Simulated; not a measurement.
# LuBr2O2, r2SCAN: a self-consistent calculation at fixed positions

Program: an electronic-structure code (development build), plane waves with its own PAW datasets. The cell is a crystal's, with a point defect. It was generated, and needn't be a real material.

## Input

Lengths are in Å, energies in eV and positions fractional. Keys for the starting density, mixing and convergence are left out.

```yaml
crystal:
  lattice:
    - [3.826087, -0.079219, 0.041521]
    - [-0.079219, 3.771776, -0.002459]
    - [0.098883, -0.005857, 8.688817]
  atoms:
    - { symbol: Lu, position: [0.759282, 0.721096, 0.346209] }
    - { symbol: Br, position: [0.315308, 0.249708, 0.193468] }
    - { symbol: Br, position: [0.71643, 0.740858, 0.843295] }
    - { symbol: O, position: [0.78019, 0.279231, 0.480447] }
    - { symbol: O, position: [0.218597, 0.735452, 0.500523] }
kpoints:
  mp_grid: { grid: [5, 5, 2], shift: [0.5, 0.5, 0.5] }
magnetization:
  spin_polarized: false
scf:
  occupations: { method: fermi_dirac }
  lower_state_search: "off"
hamiltonian:
  pseudopotentials: { kind: paw }
  xc: r2scan
basis:
  ecutwfc: 500
```

## Result

- Free energy: -21465.4268 eV per cell, -4293.0854 eV per atom (its zero depends on the PAW datasets)
- Energy extrapolated to zero smearing: -21465.3009 eV per cell
- Valence electrons: 51
- k-points at the start of the run: 25
- Spin: not polarised

Electrons near each atom are the smooth valence density's integral over a sphere (radii in Å: Lu 1.40, Br 1.40, O 0.95). The spheres may overlap, only waves up to 11 Å⁻¹ are summed, and the values aren't ionic charges.

| Atom | Electrons |
|---|---|
| Lu 1 | 22.98 |
| Br 2 | 6.15 |
| Br 3 | 5.69 |
| O 4 | 5.45 |
| O 5 | 5.35 |

Long-wave Fourier components of the smooth valence density, as its integral over the cell times exp(-iG·r), in electrons:

| h k l | d, Å | Re | Im |
|---|---|---|---|
| 0 0 1 | 8.687 | -19.3 | -20.5 |
| 0 0 2 | 4.344 | -2.03 | 21.3 |
| 1 0 0 | 3.823 | 0.56 | 19.4 |
| 0 1 0 | 3.769 | -5.07 | 18.7 |
| 1 0 1 | 3.528 | 6.40 | -10.0 |
| 1 0 -1 | 3.471 | -13.2 | -9.55 |
| 0 1 -1 | 3.459 | -4.93 | -12.4 |
| 0 1 1 | 3.457 | 11.2 | -7.01 |
| 1 0 2 | 2.902 | -18.4 | -3.71 |
| 0 0 3 | 2.896 | 3.59 | -3.71 |
| 0 1 -2 | 2.848 | 18.3 | -1.41 |
| 0 1 2 | 2.846 | -18.3 | -7.72 |
| 1 0 -2 | 2.839 | 22.7 | -6.38 |
| 1 -1 0 | 2.742 | 12.1 | -4.87 |

This state isn't known to be the ground state.
